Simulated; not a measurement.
# Tl2K3Cl2Bi5, a composed functional: a self-consistent calculation at fixed positions

Program: an electronic-structure code (development build), plane waves with its own PAW datasets. The cell is a known structure type with other elements put in, at an estimated volume. It was generated, and needn't be a real material.

## Input

Lengths are in Å, energies in eV and positions fractional. Keys for the starting density, mixing and convergence are left out.

```yaml
crystal:
  lattice:
    - [0.0, 4.98165, 0.0]
    - [4.98165, 0.0, 0.0]
    - [2.490825, 2.490825, -14.525566]
  atoms:
    - { symbol: Tl, position: [0.5828, 0.5828, 0.8344] }
    - { symbol: Tl, position: [0.4172, 0.4172, 0.1656] }
    - { symbol: K, position: [0.0, 0.0, 0.0] }
    - { symbol: K, position: [0.1643, 0.1643, 0.6714] }
    - { symbol: K, position: [0.8357, 0.8357, 0.3286] }
    - { symbol: Cl, position: [0.7095, 0.7095, 0.581] }
    - { symbol: Cl, position: [0.2905, 0.2905, 0.419] }
    - { symbol: Bi, position: [0.5, 0.5, 0.0] }
    - { symbol: Bi, position: [0.5907, 0.0907, 0.8186] }
    - { symbol: Bi, position: [0.0907, 0.5907, 0.8186] }
    - { symbol: Bi, position: [0.4093, 0.9093, 0.1814] }
    - { symbol: Bi, position: [0.9093, 0.4093, 0.1814] }
kpoints:
  mp_grid: { grid: [4, 4, 2], shift: [0.5, 0.5, 0.0] }
magnetization:
  spin_polarized: false
scf:
  occupations: { method: fermi_dirac, width: 0.0315 }
  lower_state_search: "off"
hamiltonian:
  pseudopotentials: { kind: paw }
  xc:
    exchange: { pbe: { weight: 1.0, kappa: 1.086, mu: 0.1379 } }
    correlation: pbe
basis:
  ecutwfc: 420
```

## Result

- Free energy: -90558.5089 eV per cell, -7546.5424 eV per atom (its zero depends on the PAW datasets)
- Energy extrapolated to zero smearing: -90558.4954 eV per cell
- Valence electrons: 142
- k-points at the start of the run: 12
- Spin: not polarised

Electrons near each atom are the smooth valence density's integral over a sphere (radii in Å: Tl 1.40, K 1.40, Cl 1.28, Bi 1.40). The spheres may overlap, only waves up to 11 Å⁻¹ are summed, and the values aren't ionic charges.

| Atom | Electrons |
|---|---|
| Tl 1 | 12.20 |
| Tl 2 | 12.20 |
| K 3 | 7.91 |
| K 4 | 7.85 |
| K 5 | 7.85 |
| Cl 6 | 6.11 |
| Cl 7 | 6.11 |
| Bi 8 | 13.27 |
| Bi 9 | 13.17 |
| Bi 10 | 13.17 |
| Bi 11 | 13.17 |
| Bi 12 | 13.17 |

Long-wave Fourier components of the smooth valence density, as its integral over the cell times exp(-iG·r), in electrons:

| h k l | d, Å | Re | Im |
|---|---|---|---|
| 0 0 1 | 14.526 | 39.8 | 0.00 |
| 0 0 2 | 7.263 | -26.1 | 0.00 |
| 0 1 0 | 4.910 | -17.5 | 0.00 |
| 0 1 1 | 4.910 | -17.5 | 0.00 |
| 1 0 0 | 4.910 | -17.5 | 0.00 |
| 1 0 1 | 4.910 | -17.5 | 0.00 |
| 0 0 3 | 4.842 | -32.2 | 0.00 |
| 0 1 2 | 4.430 | -10.2 | 0.00 |
| 0 1 -1 | 4.430 | -10.2 | 0.00 |
| 1 0 2 | 4.430 | -10.2 | 0.00 |
| 1 0 -1 | 4.430 | -10.2 | 0.00 |
| 0 1 3 | 3.782 | 6.88 | 0.00 |
| 0 1 -2 | 3.782 | 6.88 | 0.00 |
| 1 0 3 | 3.782 | 6.88 | 0.00 |

This state isn't known to be the ground state.
